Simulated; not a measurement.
# Y2CuO6W, r2SCAN: a self-consistent calculation at fixed positions

Program: an electronic-structure code (development build), plane waves with its own PAW datasets. The cell is a known structure type with other elements put in, at an estimated volume. It was generated, and needn't be a real material.

## Input

Lengths are in Å, energies in eV and positions fractional. Keys for the starting density, mixing and convergence are left out.

```yaml
crystal:
  lattice:
    - [0.0, 5.28804107, 0.0]
    - [5.28804107, 0.0, 0.0]
    - [2.64402103, 2.64402103, -4.0985003]
  atoms:
    - { symbol: "Y", position: [0.75, 0.25, 0.5] }
    - { symbol: "Y", position: [0.25, 0.75, 0.5] }
    - { symbol: Cu, position: [0.0, 0.0, 0.0] }
    - { symbol: O, position: [0.276, 0.276, 0.448] }
    - { symbol: O, position: [0.724, 0.724, 0.552] }
    - { symbol: W, position: [0.5, 0.5, 0.0] }
    - { symbol: O, position: [0.213, 0.289, 0.0] }
    - { symbol: O, position: [0.289, 0.787, 0.0] }
    - { symbol: O, position: [0.787, 0.711, 0.0] }
    - { symbol: O, position: [0.711, 0.213, 0.0] }
kpoints:
  mp_grid: { grid: [4, 4, 5], shift: [0.5, 0.5, 0.5] }
magnetization:
  spin_polarized: false
scf:
  occupations: { method: fermi_dirac, width: 0.1487 }
  lower_state_search: "off"
hamiltonian:
  pseudopotentials: { kind: paw }
  xc: r2scan
basis:
  ecutwfc: 500
```

## Result

- Free energy: -28166.6178 eV per cell, -2816.6618 eV per atom (its zero depends on the PAW datasets)
- Energy extrapolated to zero smearing: -28166.4525 eV per cell
- Valence electrons: 91
- k-points at the start of the run: 40
- Spin: not polarised

Electrons near each atom are the smooth valence density's integral over a sphere (radii in Å: Y 1.40, Cu 1.40, O 0.95, W 1.40). The spheres may overlap, only waves up to 11 Å⁻¹ are summed, and the values aren't ionic charges.

| Atom | Electrons |
|---|---|
| Y 1 | 8.65 |
| Y 2 | 8.65 |
| Cu 3 | 19.66 |
| O 4 | 5.84 |
| O 5 | 5.84 |
| W 6 | 14.34 |
| O 7 | 5.85 |
| O 8 | 5.85 |
| O 9 | 5.85 |
| O 10 | 5.85 |

Long-wave Fourier components of the smooth valence density, as its integral over the cell times exp(-iG·r), in electrons:

| h k l | d, Å | Re | Im |
|---|---|---|---|
| 0 1 0 | 4.444 | 4.81 | 0.00 |
| 0 1 1 | 4.444 | 4.81 | 0.00 |
| 1 0 0 | 4.444 | 4.81 | 0.00 |
| 1 0 1 | 4.444 | 4.81 | 0.00 |
| 0 0 1 | 4.098 | 22.9 | 0.00 |
| 1 1 1 | 3.739 | 20.8 | 0.00 |
| 1 -1 0 | 3.739 | 20.8 | 0.00 |
| 1 1 0 | 2.762 | 21.0 | 0.00 |
| 1 1 2 | 2.762 | 21.0 | 0.00 |
| 1 -1 1 | 2.762 | 21.0 | 0.00 |
| 1 -1 -1 | 2.762 | 21.0 | 0.00 |
| 0 2 1 | 2.644 | 22.5 | 0.00 |
| 2 0 1 | 2.644 | 22.5 | 0.00 |
| 0 1 2 | 2.427 | 11.1 | 0.00 |

This state isn't known to be the ground state.
